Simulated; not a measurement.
# Ca2Si4F10, r2SCAN: a self-consistent calculation at fixed positions

Program: an electronic-structure code (development build), plane waves with its own PAW datasets. The cell is a known structure type with other elements put in, then strained and with its atoms displaced. It was generated, and needn't be a real material.

## Input

Lengths are in Å, energies in eV and positions fractional. Keys for the starting density, mixing and convergence are left out.

```yaml
crystal:
  lattice:
    - [-7.115804, -0.070473, -0.039921]
    - [-1.38449, -4.511815, 3.00391]
    - [-1.294103, 4.52292, 3.058587]
  atoms:
    - { symbol: Ca, position: [0.757223, 0.816308, 0.6668] }
    - { symbol: Ca, position: [0.251282, 0.166927, 0.329632] }
    - { symbol: Si, position: [0.502723, 0.508745, 0.996814] }
    - { symbol: Si, position: [0.001283, 0.503385, 0.995734] }
    - { symbol: Si, position: [0.252116, 0.807479, 0.677341] }
    - { symbol: Si, position: [0.751724, 0.186604, 0.321579] }
    - { symbol: F, position: [0.258413, 0.442178, 0.061862] }
    - { symbol: F, position: [0.757047, 0.566186, 0.940722] }
    - { symbol: F, position: [0.093167, 0.121355, 0.765765] }
    - { symbol: F, position: [0.409413, 0.736157, 0.376129] }
    - { symbol: F, position: [0.911203, 0.858652, 0.235502] }
    - { symbol: F, position: [0.590979, 0.261909, 0.63224] }
    - { symbol: F, position: [0.597359, 0.210253, 0.103825] }
    - { symbol: F, position: [0.887892, 0.411923, 0.29997] }
    - { symbol: F, position: [0.392997, 0.798632, 0.902817] }
    - { symbol: F, position: [0.105223, 0.600575, 0.701531] }
kpoints:
  mp_grid: { grid: [3, 4, 4], shift: [0.5, 0.5, 0.5] }
magnetization:
  spin_polarized: false
scf:
  occupations: { method: cold, width: 0.0156 }
  lower_state_search: "off"
hamiltonian:
  pseudopotentials: { kind: paw }
  xc: r2scan
basis:
  ecutwfc: 500
```

## Result

- Free energy: -14288.0178 eV per cell, -893.0011 eV per atom (its zero depends on the PAW datasets)
- Energy extrapolated to zero smearing: -14288.0178 eV per cell
- Valence electrons: 106
- k-points at the start of the run: 24
- Spin: not polarised

Electrons near each atom are the smooth valence density's integral over a sphere (radii in Å: Ca 1.40, Si 1.40, F 0.96). The spheres may overlap, only waves up to 11 Å⁻¹ are summed, and the values aren't ionic charges.

| Atom | Electrons |
|---|---|
| Ca 1 | 8.49 |
| Ca 2 | 8.46 |
| Si 3 | 4.48 |
| Si 4 | 4.56 |
| Si 5 | 5.86 |
| Si 6 | 5.22 |
| F 7 | 6.84 |
| F 8 | 6.86 |
| F 9 | 6.86 |
| F 10 | 6.87 |
| F 11 | 6.86 |
| F 12 | 6.85 |
| F 13 | 6.83 |
| F 14 | 6.84 |
| F 15 | 6.86 |
| F 16 | 6.85 |

Long-wave Fourier components of the smooth valence density, as its integral over the cell times exp(-iG·r), in electrons:

| h k l | d, Å | Re | Im |
|---|---|---|---|
| 1 0 0 | 6.524 | -0.07 | -0.18 |
| 0 0 1 | 5.071 | 5.72 | -0.09 |
| 0 1 0 | 5.014 | -7.30 | 1.64 |
| 1 1 0 | 4.859 | -2.99 | 0.18 |
| 1 0 1 | 4.820 | -2.66 | 0.31 |
| 0 1 -1 | 4.516 | 0.79 | -0.40 |
| 1 1 -1 | 3.754 | -0.57 | -0.12 |
| 1 -1 1 | 3.674 | 0.24 | -0.02 |
| 1 0 -1 | 3.498 | -2.67 | -1.08 |
| 1 -1 0 | 3.446 | -1.73 | -2.73 |
| 1 1 1 | 3.305 | 0.18 | 0.73 |
| 2 1 0 | 3.298 | -19.0 | -1.60 |
| 2 0 0 | 3.262 | -8.03 | 1.89 |
| 2 0 1 | 3.259 | 19.2 | 0.46 |

This state isn't known to be the ground state.
